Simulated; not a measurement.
# PdTm, a composed functional: a self-consistent calculation at fixed positions

Program: an electronic-structure code (development build), plane waves with its own PAW datasets. The cell is a known structure type with other elements put in, at an estimated volume. It was generated, and needn't be a real material.

## Input

Lengths are in Å, energies in eV and positions fractional. Keys for the starting density, mixing and convergence are left out.

```yaml
crystal:
  lattice:
    - [3.369767, 0.0, 0.0]
    - [0.0, 3.369767, 0.0]
    - [0.0, 0.0, 3.369767]
  atoms:
    - { symbol: Pd, position: [0.0, 0.0, 0.0] }
    - { symbol: Tm, position: [0.5, 0.5, 0.5] }
kpoints:
  mp_grid: { grid: [5, 5, 5], shift: [0.5, 0.5, 0.5] }
magnetization:
  spin_polarized: false
scf:
  occupations: { method: fermi_dirac, width: 0.0197 }
  lower_state_search: "off"
hamiltonian:
  pseudopotentials: { kind: paw }
  xc:
    exchange: { pbe: { weight: 1.0, kappa: 0.584, mu: 0.1244 } }
    correlation: lda
basis:
  ecutwfc: 420
```

## Result

- Free energy: -19810.2415 eV per cell, -9905.1207 eV per atom (its zero depends on the PAW datasets)
- Energy extrapolated to zero smearing: -19810.2227 eV per cell
- Valence electrons: 41
- k-points at the start of the run: 10
- Spin: not polarised

Electrons near each atom are the smooth valence density's integral over a sphere (radii in Å: Pd 1.40, Tm 1.40). The spheres may overlap, only waves up to 11 Å⁻¹ are summed, and the values aren't ionic charges.

| Atom | Electrons |
|---|---|
| Pd 1 | 17.45 |
| Tm 2 | 21.04 |

Long-wave Fourier components of the smooth valence density, as its integral over the cell times exp(-iG·r), in electrons:

| h k l | d, Å | Re | Im |
|---|---|---|---|
| 0 0 1 | 3.370 | -4.08 | 0.00 |
| 0 1 0 | 3.370 | -4.08 | 0.00 |
| 1 0 0 | 3.370 | -4.08 | 0.00 |
| 0 1 1 | 2.383 | 22.9 | 0.00 |
| 0 1 -1 | 2.383 | 22.9 | 0.00 |
| 1 0 1 | 2.383 | 22.9 | 0.00 |
| 1 0 -1 | 2.383 | 22.9 | 0.00 |
| 1 1 0 | 2.383 | 22.9 | 0.00 |
| 1 -1 0 | 2.383 | 22.9 | 0.00 |
| 1 1 1 | 1.946 | -4.33 | 0.00 |
| 1 1 -1 | 1.946 | -4.33 | 0.00 |
| 1 -1 1 | 1.946 | -4.33 | 0.00 |
| 1 -1 -1 | 1.946 | -4.33 | 0.00 |
| 0 0 2 | 1.685 | 15.0 | 0.00 |

This state isn't known to be the ground state.
